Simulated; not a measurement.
# O7Mg2P2, a composed functional: a self-consistent calculation at fixed positions

Program: an electronic-structure code (development build), plane waves with its own PAW datasets. The cell is disordered. It was generated, and needn't be a real material.

## Input

Lengths are in Å, energies in eV and positions fractional. Keys for the starting density, mixing and convergence are left out.

```yaml
crystal:
  lattice:
    - [4.660072, -0.349683, -0.772782]
    - [-0.32453, 5.287908, 0.271304]
    - [0.060981, -0.459016, 5.201888]
  atoms:
    - { symbol: O, position: [0.042572, 0.033925, 0.500776] }
    - { symbol: O, position: [0.477431, 0.897261, 0.21841] }
    - { symbol: O, position: [0.432579, 0.344831, 0.698242] }
    - { symbol: O, position: [0.482591, 0.031894, 0.547747] }
    - { symbol: O, position: [0.533657, 0.929157, 0.881278] }
    - { symbol: Mg, position: [0.028355, 0.86601, 0.931996] }
    - { symbol: Mg, position: [0.148641, 0.378336, 0.21633] }
    - { symbol: P, position: [0.980374, 0.38603, 0.698087] }
    - { symbol: P, position: [0.643951, 0.663437, 0.510327] }
    - { symbol: O, position: [0.201891, 0.72996, 0.538094] }
    - { symbol: O, position: [0.668917, 0.564558, 0.101228] }
kpoints:
  mp_grid: { grid: [4, 4, 4], shift: [0.0, 0.0, 0.5] }
magnetization:
  spin_polarized: false
scf:
  occupations: { method: gaussian, width: 0.0132 }
  lower_state_search: "off"
hamiltonian:
  pseudopotentials: { kind: paw }
  xc: { exchange: { pbe: 0.63, rpbe: 0.37 }, correlation: pbe }
basis:
  ecutwfc: 420
```

## Result

- Free energy: -9318.8676 eV per cell, -847.1698 eV per atom (its zero depends on the PAW datasets)
- Energy extrapolated to zero smearing: -9318.8673 eV per cell
- Valence electrons: 72
- k-points at the start of the run: 32
- Spin: not polarised

Electrons near each atom are the smooth valence density's integral over a sphere (radii in Å: O 0.95, Mg 1.40, P 1.39). The spheres may overlap, only waves up to 11 Å⁻¹ are summed, and the values aren't ionic charges.

| Atom | Electrons |
|---|---|
| O 1 | 5.42 |
| O 2 | 5.41 |
| O 3 | 5.40 |
| O 4 | 5.33 |
| O 5 | 5.38 |
| Mg 6 | 8.79 |
| Mg 7 | 8.73 |
| P 8 | 4.31 |
| P 9 | 4.30 |
| O 10 | 5.47 |
| O 11 | 5.40 |

Long-wave Fourier components of the smooth valence density, as its integral over the cell times exp(-iG·r), in electrons:

| h k l | d, Å | Re | Im |
|---|---|---|---|
| 0 1 0 | 5.242 | 6.16 | 7.54 |
| 0 0 1 | 5.159 | -2.97 | 1.85 |
| 1 0 0 | 4.634 | -2.10 | -9.23 |
| 0 1 -1 | 3.791 | -1.63 | -1.40 |
| 1 -1 0 | 3.762 | 0.66 | -0.14 |
| 1 0 -1 | 3.741 | 3.19 | 8.10 |
| 0 1 1 | 3.573 | -2.94 | 11.0 |
| 1 1 0 | 3.240 | -5.98 | -1.59 |
| 1 0 1 | 3.214 | 0.23 | 4.72 |
| 1 -1 -1 | 3.163 | -5.54 | -1.49 |
| 1 1 -1 | 2.939 | 6.07 | -8.54 |
| 1 -1 1 | 2.929 | 14.0 | -1.08 |
| 0 2 0 | 2.621 | 7.40 | 16.8 |
| 1 1 1 | 2.583 | -10.8 | 7.40 |

This state isn't known to be the ground state.
